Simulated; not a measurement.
# Zr2Si2Se2, PBE: a self-consistent calculation at fixed positions

Program: an electronic-structure code (development build), plane waves with its own PAW datasets. The cell is a known structure type with other elements put in, then strained and with its atoms displaced. It was generated, and needn't be a real material.

## Input

Lengths are in Å, energies in eV and positions fractional. Keys for the starting density, mixing and convergence are left out.

```yaml
crystal:
  lattice:
    - [3.612398, 0.002169, 0.012835]
    - [0.002169, 3.651971, -0.027922]
    - [0.029418, -0.063998, 8.200937]
  atoms:
    - { symbol: Zr, position: [0.03047, 0.497253, 0.246062] }
    - { symbol: Zr, position: [0.517021, 0.027459, 0.738786] }
    - { symbol: Si, position: [0.993586, 0.016193, 0.008463] }
    - { symbol: Si, position: [0.50615, 0.501996, 0.019994] }
    - { symbol: Se, position: [0.035944, 0.483102, 0.642184] }
    - { symbol: Se, position: [0.48587, 0.999029, 0.367097] }
kpoints:
  mp_grid: { grid: [5, 5, 3], shift: [0.0, 0.5, 0.0] }
magnetization:
  spin_polarized: false
scf:
  occupations: { method: fermi_dirac }
  lower_state_search: "off"
hamiltonian:
  pseudopotentials: { kind: paw }
  xc: pbe
basis:
  ecutwfc: 420
```

## Result

- Free energy: -20583.1211 eV per cell, -3430.5202 eV per atom (its zero depends on the PAW datasets)
- Energy extrapolated to zero smearing: -20583.1133 eV per cell
- Valence electrons: 64
- k-points at the start of the run: 38
- Spin: not polarised

Electrons near each atom are the smooth valence density's integral over a sphere (radii in Å: Zr 1.40, Si 1.40, Se 1.40). The spheres may overlap, only waves up to 11 Å⁻¹ are summed, and the values aren't ionic charges.

| Atom | Electrons |
|---|---|
| Zr 1 | 10.31 |
| Zr 2 | 10.14 |
| Si 3 | 3.60 |
| Si 4 | 3.64 |
| Se 5 | 15.26 |
| Se 6 | 15.20 |

Long-wave Fourier components of the smooth valence density, as the integral over the cell of the density times exp(-iG·r), in electrons:

| h k l | d, Å | Re | Im |
|---|---|---|---|
| 0 0 1 | 8.200 | -13.2 | -0.08 |
| 0 0 2 | 4.100 | -15.8 | -2.01 |
| 0 1 0 | 3.652 | -0.10 | -2.78 |
| 1 0 0 | 3.612 | -0.31 | -4.29 |
| 0 1 -1 | 3.355 | -3.27 | 4.98 |
| 0 1 1 | 3.317 | 0.84 | -3.71 |
| 1 0 1 | 3.314 | 0.61 | 6.79 |
| 1 0 -1 | 3.297 | 2.01 | -2.11 |
| 0 1 -2 | 2.748 | 2.62 | -18.8 |
| 0 0 3 | 2.733 | 19.3 | -1.87 |
| 1 0 2 | 2.720 | -2.42 | -18.2 |
| 0 1 2 | 2.706 | 0.03 | 20.9 |
| 1 0 -2 | 2.701 | 0.23 | 20.4 |
| 1 1 0 | 2.570 | -27.5 | 2.35 |

This state isn't known to be the ground state.
